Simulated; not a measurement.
# WC, PBEsol: a self-consistent calculation at fixed positions

Program: an electronic-structure code (development build), plane waves with its own PAW datasets. The cell matches entry 2102289 of the Crystallography Open Database, at 1.049 times its volume per atom.

## Input

Lengths are in Å, energies in eV and positions fractional. Keys for the starting density, mixing and convergence are left out.

```yaml
crystal:
  lattice:
    - [2.94542011, 0.0, 0.0]
    - [-1.47271006, 2.55081084, 0.0]
    - [0.0, 0.0, 2.87510478]
  atoms:
    - { symbol: W, position: [0.0, 0.0, 0.0] }
    - { symbol: C, position: [0.66667, 0.33333, 0.5] }
kpoints:
  mp_grid: { grid: [7, 7, 6], shift: [0.0, 0.0, 0.0] }
magnetization:
  spin_polarized: false
scf:
  occupations: { method: tetrahedron }
  lower_state_search: "off"
hamiltonian:
  pseudopotentials: { kind: paw }
  xc: pbesol
basis:
  ecutwfc: 420
```

## Result

- Free energy: -10503.6594 eV per cell, -5251.8297 eV per atom (its zero depends on the PAW datasets)
- Valence electrons: 18
- k-points at the start of the run: 32
- Spin: not polarised

Electrons near each atom are the smooth valence density's integral over a sphere (radii in Å: W 1.40, C 1.06). The spheres may overlap, only waves up to 11 Å⁻¹ are summed, and the values aren't ionic charges.

| Atom | Electrons |
|---|---|
| W 1 | 12.83 |
| C 2 | 3.99 |

Long-wave Fourier components of the smooth valence density, as its integral over the cell times exp(-iG·r), in electrons:

| h k l | d, Å | Re | Im |
|---|---|---|---|
| 0 0 1 | 2.875 | 4.69 | 0.00 |
| 0 1 0 | 2.551 | 4.94 | -1.63 |
| 1 0 0 | 2.551 | 4.94 | 1.63 |
| 1 -1 0 | 2.551 | 4.94 | -1.63 |
| 0 1 1 | 1.908 | 4.02 | 0.93 |
| 0 1 -1 | 1.908 | 4.02 | 0.93 |
| 1 0 1 | 1.908 | 4.02 | -0.93 |
| 1 0 -1 | 1.908 | 4.02 | -0.93 |
| 1 -1 1 | 1.908 | 4.02 | 0.93 |
| 1 -1 -1 | 1.908 | 4.02 | 0.93 |
| 1 1 0 | 1.473 | 2.16 | 0.00 |
| 1 -2 0 | 1.473 | 2.16 | 0.00 |
| 2 -1 0 | 1.473 | 2.16 | 0.00 |
| 0 0 2 | 1.438 | 1.95 | 0.00 |

This state isn't known to be the ground state.
